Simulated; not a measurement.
# Li8Y8O15, r2SCAN: a self-consistent calculation at fixed positions

Program: an electronic-structure code (development build), plane waves with its own PAW datasets. The cell is a crystal's, with a point defect. It was generated, and needn't be a real material.

## Input

Lengths are in Å, energies in eV and positions fractional. Keys for the starting density, mixing and convergence are left out.

```yaml
crystal:
  lattice:
    - [9.22868, 0.381476, -5.853597]
    - [0.177173, 6.351548, -0.136917]
    - [3.102311, -0.030854, 5.742813]
  atoms:
    - { symbol: Li, position: [0.123682, 0.628185, 0.135329] }
    - { symbol: Li, position: [0.622965, 0.627883, 0.616643] }
    - { symbol: Li, position: [0.121261, 0.118707, 0.607778] }
    - { symbol: Li, position: [0.614877, 0.136655, 0.138974] }
    - { symbol: Li, position: [0.379302, 0.368488, 0.354853] }
    - { symbol: Li, position: [0.874521, 0.37451, 0.884382] }
    - { symbol: Li, position: [0.370964, 0.886541, 0.87067] }
    - { symbol: Li, position: [0.871976, 0.862361, 0.388443] }
    - { symbol: "Y", position: [0.117108, 0.137297, 0.11914] }
    - { symbol: "Y", position: [0.633282, 0.125654, 0.617619] }
    - { symbol: "Y", position: [0.126547, 0.620651, 0.626779] }
    - { symbol: "Y", position: [0.625966, 0.61031, 0.125726] }
    - { symbol: "Y", position: [0.36897, 0.877643, 0.393143] }
    - { symbol: "Y", position: [0.873183, 0.874067, 0.880399] }
    - { symbol: "Y", position: [0.38642, 0.388125, 0.883816] }
    - { symbol: "Y", position: [0.872353, 0.359511, 0.371342] }
    - { symbol: O, position: [0.406035, 0.158518, 0.615919] }
    - { symbol: O, position: [0.902526, 0.153489, 0.095115] }
    - { symbol: O, position: [0.350388, 0.65561, 0.648404] }
    - { symbol: O, position: [0.851106, 0.658493, 0.152867] }
    - { symbol: O, position: [0.09613, 0.854039, 0.890376] }
    - { symbol: O, position: [0.148742, 0.364012, 0.859247] }
    - { symbol: O, position: [0.652187, 0.332314, 0.358519] }
    - { symbol: O, position: [0.357282, 0.098579, 0.105598] }
    - { symbol: O, position: [0.852341, 0.108377, 0.618246] }
    - { symbol: O, position: [0.393583, 0.610868, 0.132887] }
    - { symbol: O, position: [0.907719, 0.578376, 0.651095] }
    - { symbol: O, position: [0.147971, 0.901275, 0.397063] }
    - { symbol: O, position: [0.648871, 0.900294, 0.873556] }
    - { symbol: O, position: [0.096769, 0.396365, 0.358791] }
    - { symbol: O, position: [0.603813, 0.397035, 0.862387] }
kpoints:
  mp_grid: { grid: [2, 3, 3], shift: [0.5, 0.0, 0.5] }
magnetization:
  spin_polarized: false
scf:
  occupations: { method: gaussian, width: 0.0111 }
  lower_state_search: "off"
hamiltonian:
  pseudopotentials: { kind: paw }
  xc: r2scan
total_charge: 1
basis:
  ecutwfc: 500
```

## Result

- Free energy: -41105.8680 eV per cell, -1325.9957 eV per atom (its zero depends on the PAW datasets)
- Energy extrapolated to zero smearing: -41105.8674 eV per cell
- Valence electrons: 201
- k-points at the start of the run: 9
- Spin: not polarised

Electrons near each atom are the smooth valence density's integral over a sphere (radii in Å: Li 1.40, Y 1.40, O 0.95). The spheres may overlap, only waves up to 11 Å⁻¹ are summed, and the values aren't ionic charges.

| Atom | Electrons |
|---|---|
| Li 1 | 2.70 |
| Li 2 | 2.52 |
| Li 3 | 2.82 |
| Li 4 | 2.85 |
| Li 5 | 2.69 |
| Li 6 | 2.93 |
| Li 7 | 2.84 |
| Li 8 | 2.79 |
| Y 9 | 8.88 |
| Y 10 | 8.93 |
| Y 11 | 8.91 |
| Y 12 | 8.81 |
| Y 13 | 8.86 |
| Y 14 | 8.88 |
| Y 15 | 8.94 |
| Y 16 | 8.89 |
| O 17 | 5.66 |
| O 18 | 5.72 |
| O 19 | 5.69 |
| O 20 | 5.65 |
| O 21 | 5.67 |
| O 22 | 5.66 |
| O 23 | 5.71 |
| O 24 | 5.63 |
| O 25 | 5.68 |
| O 26 | 5.67 |
| O 27 | 5.65 |
| O 28 | 5.66 |
| O 29 | 5.64 |
| O 30 | 5.68 |
| O 31 | 5.68 |

Long-wave Fourier components of the smooth valence density, as its integral over the cell times exp(-iG·r), in electrons:

| h k l | d, Å | Re | Im |
|---|---|---|---|
| 1 0 0 | 10.882 | 5.62 | -2.34 |
| 0 0 1 | 6.511 | 4.89 | 5.02 |
| 0 1 0 | 6.340 | -4.17 | -7.02 |
| 1 0 -1 | 5.767 | -1.50 | 5.76 |
| 1 1 0 | 5.651 | 8.39 | 2.10 |
| 2 0 0 | 5.441 | 0.28 | 5.52 |
| 1 0 1 | 5.424 | -3.76 | -0.69 |
| 1 -1 0 | 5.320 | -3.14 | -4.37 |
| 0 1 -1 | 4.555 | 4.62 | 0.87 |
| 0 1 1 | 4.530 | -4.51 | 5.47 |
| 1 1 -1 | 4.357 | 31.2 | 2.16 |
| 2 0 -1 | 4.326 | 0.88 | -3.16 |
| 2 1 0 | 4.278 | -9.17 | 0.19 |
| 1 1 1 | 4.184 | -36.3 | -3.07 |

This state isn't known to be the ground state.
